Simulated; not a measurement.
# S7Pr7, a composed functional: a self-consistent calculation at fixed positions

Program: an electronic-structure code (development build), plane waves with its own PAW datasets. The cell is a slab in vacuum. It was generated, and needn't be a real material.

## Input

Lengths are in Å, energies in eV and positions fractional. Keys for the starting density, mixing and convergence are left out.

```yaml
crystal:
  lattice:
    - [5.668856, 0.0, 0.0]
    - [-0.019311, 4.042855, 0.0]
    - [0.0, 0.0, 29.14926981]
  atoms:
    - { symbol: S, position: [0.756962, 0.221739, 0.2916025] }
    - { symbol: S, position: [0.259323, 0.737841, 0.36331184] }
    - { symbol: S, position: [0.759634, 0.231679, 0.43037365] }
    - { symbol: S, position: [0.22534, 0.69533, 0.50366252] }
    - { symbol: S, position: [0.739593, 0.255209, 0.56797152] }
    - { symbol: S, position: [0.255181, 0.727, 0.63493789] }
    - { symbol: S, position: [0.745062, 0.22632, 0.7083975] }
    - { symbol: Pr, position: [0.239073, 0.26342, 0.29750999] }
    - { symbol: Pr, position: [0.748027, 0.710385, 0.36153005] }
    - { symbol: Pr, position: [0.244797, 0.26321, 0.43259847] }
    - { symbol: Pr, position: [0.731735, 0.739081, 0.49895982] }
    - { symbol: Pr, position: [0.231141, 0.210186, 0.56619499] }
    - { symbol: Pr, position: [0.709899, 0.68992, 0.63934727] }
    - { symbol: Pr, position: [0.231707, 0.184064, 0.70536539] }
kpoints:
  mp_grid: { grid: [3, 5, 1], shift: [0.5, 0.5, 0.0] }
magnetization:
  spin_polarized: false
scf:
  occupations: { method: fermi_dirac }
  lower_state_search: "off"
hamiltonian:
  pseudopotentials: { kind: paw }
  xc:
    exchange: { pbe: { weight: 1.0, kappa: 0.545, mu: 0.1089 } }
    correlation: pbesol
efield:
  axis: 3
  dipole_correction: true
  amplitude: -0.063
basis:
  ecutwfc: 420
```

## Result

- Free energy: -53947.3138 eV per cell, -3853.3796 eV per atom (its zero depends on the PAW datasets)
- Energy extrapolated to zero smearing: -53945.8109 eV per cell
- Valence electrons: 133
- k-points at the start of the run: 8
- Spin: not polarised

Electrons near each atom are the smooth valence density's integral over a sphere (radii in Å: S 1.32, Pr 1.40). The spheres may overlap, only waves up to 11 Å⁻¹ are summed, and the values aren't ionic charges.

| Atom | Electrons |
|---|---|
| S 1 | 5.32 |
| S 2 | 5.46 |
| S 3 | 5.44 |
| S 4 | 5.49 |
| S 5 | 5.43 |
| S 6 | 5.46 |
| S 7 | 5.32 |
| Pr 8 | 10.48 |
| Pr 9 | 10.47 |
| Pr 10 | 10.49 |
| Pr 11 | 10.48 |
| Pr 12 | 10.52 |
| Pr 13 | 10.50 |
| Pr 14 | 10.45 |

Long-wave Fourier components of the smooth valence density, as its integral over the cell times exp(-iG·r), in electrons:

| h k l | d, Å | Re | Im |
|---|---|---|---|
| 0 0 1 | 29.149 | -87.9 | -0.01 |
| 0 0 2 | 14.575 | 5.65 | 0.49 |
| 0 0 3 | 9.716 | 28.2 | -0.50 |
| 0 0 4 | 7.287 | -4.62 | -0.58 |
| 0 0 5 | 5.830 | -17.9 | 1.52 |
| 1 0 0 | 5.669 | -0.11 | -4.70 |
| 1 0 1 | 5.564 | 0.80 | -0.36 |
| 1 0 -1 | 5.564 | 0.14 | 2.71 |
| 1 0 2 | 5.283 | -0.71 | 5.37 |
| 1 0 -2 | 5.283 | -0.13 | 1.59 |
| 1 0 3 | 4.896 | -0.72 | -1.83 |
| 1 0 -3 | 4.896 | -1.61 | -0.23 |
| 0 0 6 | 4.858 | 6.99 | -1.05 |
| 1 0 4 | 4.474 | 1.57 | -5.88 |

This state isn't known to be the ground state.
